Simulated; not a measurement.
# Si2Ag2Sr, PBE: a self-consistent calculation at fixed positions

Program: an electronic-structure code (development build), plane waves with its own PAW datasets. The cell is strained, with displaced atoms. It was generated, and needn't be a real material.

## Input

Lengths are in Å, energies in eV and positions fractional. Keys for the starting density, mixing and convergence are left out.

```yaml
crystal:
  lattice:
    - [0.099588, 4.43648, 0.123932]
    - [4.386281, 0.099588, -0.005047]
    - [2.248973, 2.119769, -5.42124]
  atoms:
    - { symbol: Si, position: [0.312049, 0.389023, 0.248904] }
    - { symbol: Si, position: [0.624837, 0.550555, 0.776833] }
    - { symbol: Ag, position: [0.757987, 0.255913, 0.512954] }
    - { symbol: Ag, position: [0.290505, 0.822512, 0.441295] }
    - { symbol: Sr, position: [0.006034, 0.969005, 0.989996] }
kpoints:
  mp_grid: { grid: [4, 5, 4], shift: [0.5, 0.0, 0.5] }
magnetization:
  spin_polarized: false
scf:
  occupations: { method: fermi_dirac }
  lower_state_search: "off"
hamiltonian:
  pseudopotentials: { kind: paw }
  xc: pbe
basis:
  ecutwfc: 420
```

## Result

- Free energy: -19997.4719 eV per cell, -3999.4944 eV per atom (its zero depends on the PAW datasets)
- Energy extrapolated to zero smearing: -19997.4435 eV per cell
- Valence electrons: 56
- k-points at the start of the run: 40
- Spin: not polarised

Electrons near each atom are the smooth valence density's integral over a sphere (radii in Å: Si 1.40, Ag 1.40, Sr 1.40). The spheres may overlap, only waves up to 11 Å⁻¹ are summed, and the values aren't ionic charges.

| Atom | Electrons |
|---|---|
| Si 1 | 3.45 |
| Si 2 | 3.20 |
| Ag 3 | 18.22 |
| Ag 4 | 18.21 |
| Sr 5 | 8.07 |

Long-wave Fourier components of the smooth valence density, as its integral over the cell times exp(-iG·r), in electrons:

| h k l | d, Å | Re | Im |
|---|---|---|---|
| 0 0 1 | 5.474 | -24.0 | -4.21 |
| 1 0 0 | 4.186 | 1.01 | -0.24 |
| 0 1 1 | 4.075 | 4.25 | 1.30 |
| 0 1 0 | 4.063 | 8.70 | -0.97 |
| 1 0 1 | 4.029 | -1.00 | -0.23 |
| 1 1 1 | 3.188 | -18.2 | 8.49 |
| 1 -1 0 | 3.047 | -18.8 | -3.45 |
| 1 0 -1 | 2.896 | 13.4 | -2.36 |
| 0 1 2 | 2.810 | -0.39 | 1.17 |
| 1 1 0 | 2.800 | 25.2 | -8.15 |
| 0 1 -1 | 2.799 | -4.52 | 4.59 |
| 1 0 2 | 2.743 | 12.6 | 1.48 |
| 0 0 2 | 2.737 | 22.7 | 6.76 |
| 1 1 2 | 2.712 | 26.9 | -1.46 |

This state isn't known to be the ground state.
